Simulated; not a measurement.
# Cu4Si2Mg2S8, a composed functional: a self-consistent calculation at fixed positions

Program: an electronic-structure code (development build), plane waves with its own PAW datasets. The cell is strained, with displaced atoms. It was generated, and needn't be a real material.

## Input

Lengths are in Å, energies in eV and positions fractional. Keys for the starting density, mixing and convergence are left out.

```yaml
crystal:
  lattice:
    - [7.636927, 0.009546, -0.065754]
    - [0.008138, 6.526602, -0.045871]
    - [-0.053722, -0.043957, 6.078915]
  atoms:
    - { symbol: Cu, position: [0.21933, 0.165064, 0.458468] }
    - { symbol: Cu, position: [0.227322, 0.864519, 0.009207] }
    - { symbol: Cu, position: [0.752008, 0.181109, 0.491585] }
    - { symbol: Cu, position: [0.74025, 0.793782, 0.969418] }
    - { symbol: Si, position: [0.980805, 0.288057, 0.976568] }
    - { symbol: Si, position: [0.487115, 0.658037, 0.457592] }
    - { symbol: Mg, position: [0.989572, 0.664815, 0.553126] }
    - { symbol: Mg, position: [0.510658, 0.354762, 0.984223] }
    - { symbol: S, position: [0.218461, 0.168645, 0.127354] }
    - { symbol: S, position: [0.291898, 0.827415, 0.620076] }
    - { symbol: S, position: [0.73881, 0.169167, 0.166816] }
    - { symbol: S, position: [0.709692, 0.8314, 0.633207] }
    - { symbol: S, position: [0.985406, 0.321531, 0.615781] }
    - { symbol: S, position: [0.49238, 0.706855, 0.144086] }
    - { symbol: S, position: [0.973012, 0.631052, 0.080978] }
    - { symbol: S, position: [0.487357, 0.358651, 0.599607] }
kpoints:
  mp_grid: { grid: [3, 3, 3], shift: [0.0, 0.0, 0.5] }
magnetization:
  spin_polarized: false
scf:
  occupations: { method: cold, width: 0.016 }
  lower_state_search: "off"
hamiltonian:
  pseudopotentials: { kind: paw }
  xc: { exchange: b88, correlation: lyp }
basis:
  ecutwfc: 420
```

## Result

- Free energy: -38931.0970 eV per cell, -2433.1936 eV per atom (its zero depends on the PAW datasets)
- Energy extrapolated to zero smearing: -38931.0970 eV per cell
- Valence electrons: 152
- k-points at the start of the run: 14
- Spin: not polarised

Electrons near each atom are the smooth valence density's integral over a sphere (radii in Å: Cu 1.40, Si 1.40, Mg 1.40, S 1.32). The spheres may overlap, only waves up to 11 Å⁻¹ are summed, and the values aren't ionic charges.

| Atom | Electrons |
|---|---|
| Cu 1 | 18.89 |
| Cu 2 | 18.70 |
| Cu 3 | 19.16 |
| Cu 4 | 19.01 |
| Si 5 | 3.59 |
| Si 6 | 4.27 |
| Mg 7 | 9.05 |
| Mg 8 | 9.08 |
| S 9 | 5.84 |
| S 10 | 5.55 |
| S 11 | 5.69 |
| S 12 | 5.64 |
| S 13 | 5.69 |
| S 14 | 5.74 |
| S 15 | 5.47 |
| S 16 | 5.54 |

Long-wave Fourier components of the smooth valence density, as its integral over the cell times exp(-iG·r), in electrons:

| h k l | d, Å | Re | Im |
|---|---|---|---|
| 1 0 0 | 7.636 | 3.02 | 2.67 |
| 0 1 0 | 6.526 | 20.3 | -0.47 |
| 0 0 1 | 6.078 | -0.57 | -0.60 |
| 1 1 0 | 4.967 | 0.51 | -5.44 |
| 1 -1 0 | 4.955 | 5.19 | -12.0 |
| 1 0 -1 | 4.796 | -2.93 | -1.87 |
| 1 0 1 | 4.715 | -17.5 | 0.72 |
| 0 1 -1 | 4.480 | 9.46 | 46.3 |
| 0 1 1 | 4.417 | -9.92 | 36.5 |
| 1 1 -1 | 3.888 | 7.00 | 1.60 |
| 1 -1 -1 | 3.842 | 9.89 | -10.0 |
| 1 -1 1 | 3.840 | 10.6 | -10.4 |
| 2 0 0 | 3.818 | -42.5 | -10.5 |
| 1 1 1 | 3.805 | -5.88 | -5.11 |

This state isn't known to be the ground state.
